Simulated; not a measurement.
# La3Br3Ga, PBE: a self-consistent calculation at fixed positions

Program: an electronic-structure code (development build), plane waves with its own PAW datasets. The cell matches entry 1532436 of the Crystallography Open Database, at 0.984 times its volume per atom.

## Input

Lengths are in Å, energies in eV and positions fractional. Keys for the starting density, mixing and convergence are left out.

```yaml
crystal:
  lattice:
    - [6.042441, 0.0, 0.0]
    - [0.0, 6.042441, 0.0]
    - [0.0, 0.0, 6.042441]
  atoms:
    - { symbol: La, position: [0.5, 0.5, 0.0] }
    - { symbol: La, position: [0.0, 0.5, 0.5] }
    - { symbol: La, position: [0.5, 0.0, 0.5] }
    - { symbol: Br, position: [0.5, 0.0, 0.0] }
    - { symbol: Br, position: [0.0, 0.5, 0.0] }
    - { symbol: Br, position: [0.0, 0.0, 0.5] }
    - { symbol: Ga, position: [0.5, 0.5, 0.5] }
kpoints:
  mp_grid: { grid: [3, 3, 3], shift: [0.5, 0.5, 0.5] }
magnetization:
  spin_polarized: false
scf:
  occupations: { method: fermi_dirac }
  lower_state_search: "off"
hamiltonian:
  pseudopotentials: { kind: paw }
  xc: pbe
basis:
  ecutwfc: 420
```

## Result

- Free energy: -30892.5667 eV per cell, -4413.2238 eV per atom (its zero depends on the PAW datasets)
- Energy extrapolated to zero smearing: -30892.4919 eV per cell
- Valence electrons: 67
- k-points at the start of the run: 4
- Spin: not polarised

Electrons near each atom are the smooth valence density's integral over a sphere (radii in Å: La 1.40, Br 1.40, Ga 1.40). The spheres may overlap, only waves up to 11 Å⁻¹ are summed, and the values aren't ionic charges.

| Atom | Electrons |
|---|---|
| La 1 | 8.23 |
| La 2 | 8.23 |
| La 3 | 8.23 |
| Br 4 | 6.18 |
| Br 5 | 6.18 |
| Br 6 | 6.18 |
| Ga 7 | 12.16 |

Long-wave Fourier components of the smooth valence density, as its integral over the cell times exp(-iG·r), in electrons:

| h k l | d, Å | Re | Im |
|---|---|---|---|
| 0 0 1 | 6.042 | -14.6 | 0.00 |
| 0 1 0 | 6.042 | -14.6 | 0.00 |
| 1 0 0 | 6.042 | -14.6 | 0.00 |
| 0 1 1 | 4.273 | 0.06 | 0.00 |
| 0 1 -1 | 4.273 | 0.06 | 0.00 |
| 1 0 1 | 4.273 | 0.06 | 0.00 |
| 1 0 -1 | 4.273 | 0.06 | 0.00 |
| 1 1 0 | 4.273 | 0.06 | 0.00 |
| 1 -1 0 | 4.273 | 0.06 | 0.00 |
| 1 1 1 | 3.489 | -5.68 | 0.00 |
| 1 1 -1 | 3.489 | -5.68 | 0.00 |
| 1 -1 1 | 3.489 | -5.68 | 0.00 |
| 1 -1 -1 | 3.489 | -5.68 | 0.00 |
| 0 0 2 | 3.021 | 29.9 | 0.00 |

This state isn't known to be the ground state.
